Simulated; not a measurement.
# Be2, a composed functional: a self-consistent calculation at fixed positions

Program: an electronic-structure code (development build), plane waves with its own PAW datasets. The cell is a crystal's, with a point defect. It was generated, and needn't be a real material.

## Input

Lengths are in Å, energies in eV and positions fractional. Keys for the starting density, mixing and convergence are left out.

```yaml
crystal:
  lattice:
    - [2.115221, 3.486769, -0.072863]
    - [-2.161181, 3.513304, 0.004907]
    - [-0.055884, -0.028193, 2.791836]
  atoms:
    - { symbol: Be, position: [0.329066, 0.329097, 0.491837] }
    - { symbol: Be, position: [0.642166, 0.664219, 0.531545] }
kpoints:
  mp_grid: { grid: [3, 3, 4], shift: [0, 0, 0] }
magnetization:
  spin_polarized: false
scf:
  occupations: { method: fermi_dirac }
hamiltonian:
  pseudopotentials: { kind: paw }
  xc:
    exchange: hjs_pbesol
    correlation: pbesol
    exx: { coeff: 0.237, omega: 0.259 }
basis:
  ecutwfc: 420
```

## Result

The hybrid ran on the mesh above. Its free energy and density were then corrected to a 5×5×6 mesh, by adding the change that a PBEsol run showed between the two meshes.

- Free energy: -178.4885 eV per cell, -89.2442 eV per atom (its zero depends on the PAW datasets)
- Valence electrons: 4
- k-points at the start of the run: 19
- Spin: not polarised

Electrons near each atom are the smooth valence density's integral over a sphere (radii in Å: Be 1.31). The spheres may overlap, only waves up to 11 Å⁻¹ are summed, and the values aren't ionic charges.

| Atom | Electrons |
|---|---|
| Be 1 | 1.30 |
| Be 2 | 1.30 |

Long-wave Fourier components of the smooth valence density, as its integral over the cell times exp(-iG·r), in electrons:

| h k l | d, Å | Re | Im |
|---|---|---|---|
| 0 1 0 | 3.669 | -0.70 | -0.01 |
| 1 0 0 | 3.626 | -0.78 | -0.07 |
| 1 1 0 | 3.499 | -0.49 | -0.05 |
| 0 0 1 | 2.790 | -0.61 | 0.05 |
| 1 0 -1 | 2.259 | 0.12 | 0.02 |
| 0 1 1 | 2.245 | 0.12 | -0.01 |
| 1 1 -1 | 2.203 | 0.05 | 0.01 |
| 0 1 -1 | 2.197 | 0.09 | 0.01 |
| 1 0 1 | 2.167 | 0.12 | 0.00 |
| 1 1 1 | 2.160 | 0.03 | 0.00 |
| 1 -1 0 | 2.137 | 0.07 | 0.00 |
| 1 2 0 | 2.059 | -0.02 | 0.00 |
| 0 2 0 | 1.835 | 0.12 | 0.01 |
| 2 0 0 | 1.813 | 0.11 | 0.02 |

This state isn't known to be the ground state.
